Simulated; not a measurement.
# HSiBCa, PBE: a self-consistent calculation at fixed positions

Program: an electronic-structure code (development build), plane waves with its own PAW datasets. The cell is a known structure type with other elements put in, at an estimated volume. It was generated, and needn't be a real material.

## Input

Lengths are in Å, energies in eV and positions fractional. Keys for the starting density, mixing and convergence are left out.

```yaml
crystal:
  lattice:
    - [3.876392, 0.0, 0.0]
    - [-1.938196, 3.357057, 0.0]
    - [0.0, 0.0, 4.51284]
  atoms:
    - { symbol: H, position: [0.6667, 0.3333, 0.925] }
    - { symbol: Si, position: [0.3333, 0.6667, 0.4337] }
    - { symbol: B, position: [0.6667, 0.3333, 0.5568] }
    - { symbol: Ca, position: [0.0, 0.0, 0.0] }
kpoints:
  mp_grid: { grid: [5, 5, 4], shift: [0.0, 0.0, 0.5] }
magnetization:
  spin_polarized: false
scf:
  occupations: { method: fermi_dirac, width: 0.0303 }
  lower_state_search: "off"
hamiltonian:
  pseudopotentials: { kind: paw }
  xc: pbe
basis:
  ecutwfc: 420
```

## Result

- Free energy: -2624.7503 eV per cell, -656.1876 eV per atom (its zero depends on the PAW datasets)
- Energy extrapolated to zero smearing: -2624.7500 eV per cell
- Valence electrons: 18
- k-points at the start of the run: 30
- Spin: not polarised

Electrons near each atom are the smooth valence density's integral over a sphere (radii in Å: H 0.66, Si 1.40, B 1.15, Ca 1.40). The spheres may overlap, only waves up to 11 Å⁻¹ are summed, and the values aren't ionic charges.

| Atom | Electrons |
|---|---|
| H 1 | 0.65 |
| Si 2 | 3.30 |
| B 3 | 2.48 |
| Ca 4 | 8.51 |

Long-wave Fourier components of the smooth valence density, as its integral over the cell times exp(-iG·r), in electrons:

| h k l | d, Å | Re | Im |
|---|---|---|---|
| 0 0 1 | 4.513 | 4.09 | 0.16 |
| 1 0 0 | 3.357 | 4.19 | 0.74 |
| 0 1 0 | 3.357 | 4.19 | -0.74 |
| 1 -1 0 | 3.357 | 4.18 | -0.73 |
| 1 0 1 | 2.693 | 4.76 | 0.02 |
| 1 0 -1 | 2.693 | 6.53 | 0.30 |
| 0 1 1 | 2.693 | 6.53 | -0.30 |
| 0 1 -1 | 2.693 | 4.76 | -0.02 |
| 1 -1 1 | 2.693 | 6.53 | -0.30 |
| 1 -1 -1 | 2.693 | 4.76 | -0.02 |
| 0 0 2 | 2.256 | 5.23 | 0.12 |
| 1 1 0 | 1.938 | 4.09 | 0.00 |
| 2 -1 0 | 1.938 | 4.09 | 0.00 |
| 1 -2 0 | 1.938 | 4.09 | 0.00 |

This state isn't known to be the ground state.
